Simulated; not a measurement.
# YOs2Si2, a composed functional: a self-consistent calculation at fixed positions

Program: an electronic-structure code (development build), plane waves with its own PAW datasets. The cell is strained, with displaced atoms. It was generated, and needn't be a real material.

## Input

Lengths are in Å, energies in eV and positions fractional. Keys for the starting density, mixing and convergence are left out.

```yaml
crystal:
  lattice:
    - [0.028379, 4.206951, -0.020268]
    - [4.196869, 0.028379, -0.050714]
    - [2.172045, 2.141413, -4.988931]
  atoms:
    - { symbol: "Y", position: [0.999002, 0.999365, 0.998437] }
    - { symbol: Os, position: [0.755215, 0.2501, 0.503831] }
    - { symbol: Os, position: [0.236091, 0.743443, 0.512178] }
    - { symbol: Si, position: [0.379284, 0.376311, 0.252733] }
    - { symbol: Si, position: [0.636575, 0.630089, 0.744016] }
kpoints:
  mp_grid: { grid: [5, 5, 4], shift: [0.5, 0.0, 0.0] }
magnetization:
  spin_polarized: false
scf:
  occupations: { method: fermi_dirac, width: 0.1158 }
  lower_state_search: "off"
hamiltonian:
  pseudopotentials: { kind: paw }
  xc:
    exchange: { pbe: { weight: 1.0, kappa: 0.727, mu: 0.124 } }
    correlation: lda
basis:
  ecutwfc: 420
```

## Result

- Free energy: -27749.9613 eV per cell, -5549.9923 eV per atom (its zero depends on the PAW datasets)
- Energy extrapolated to zero smearing: -27749.8925 eV per cell
- Valence electrons: 51
- k-points at the start of the run: 51
- Spin: not polarised

Electrons near each atom are the smooth valence density's integral over a sphere (radii in Å: Y 1.40, Os 1.40, Si 1.40). The spheres may overlap, only waves up to 11 Å⁻¹ are summed, and the values aren't ionic charges.

| Atom | Electrons |
|---|---|
| Y 1 | 8.82 |
| Os 2 | 15.07 |
| Os 3 | 15.07 |
| Si 4 | 3.89 |
| Si 5 | 4.06 |

Long-wave Fourier components of the smooth valence density, as its integral over the cell times exp(-iG·r), in electrons:

| h k l | d, Å | Re | Im |
|---|---|---|---|
| 0 0 1 | 4.952 | -18.0 | 1.39 |
| 0 1 1 | 3.897 | 3.99 | 0.12 |
| 1 0 1 | 3.885 | 3.31 | 0.23 |
| 1 0 0 | 3.859 | 5.50 | 0.21 |
| 0 1 0 | 3.830 | 3.60 | 0.07 |
| 1 1 1 | 2.991 | -10.8 | 0.01 |
| 1 -1 0 | 2.951 | -10.7 | -0.19 |
| 0 1 2 | 2.625 | 5.97 | 0.06 |
| 1 0 2 | 2.609 | 5.52 | 0.07 |
| 1 1 2 | 2.587 | 19.6 | -0.67 |
| 1 0 -1 | 2.585 | 3.99 | -0.18 |
| 0 1 -1 | 2.565 | 5.93 | 0.00 |
| 1 -1 -1 | 2.547 | 19.1 | 0.84 |
| 1 1 0 | 2.534 | 19.0 | 0.77 |

This state isn't known to be the ground state.
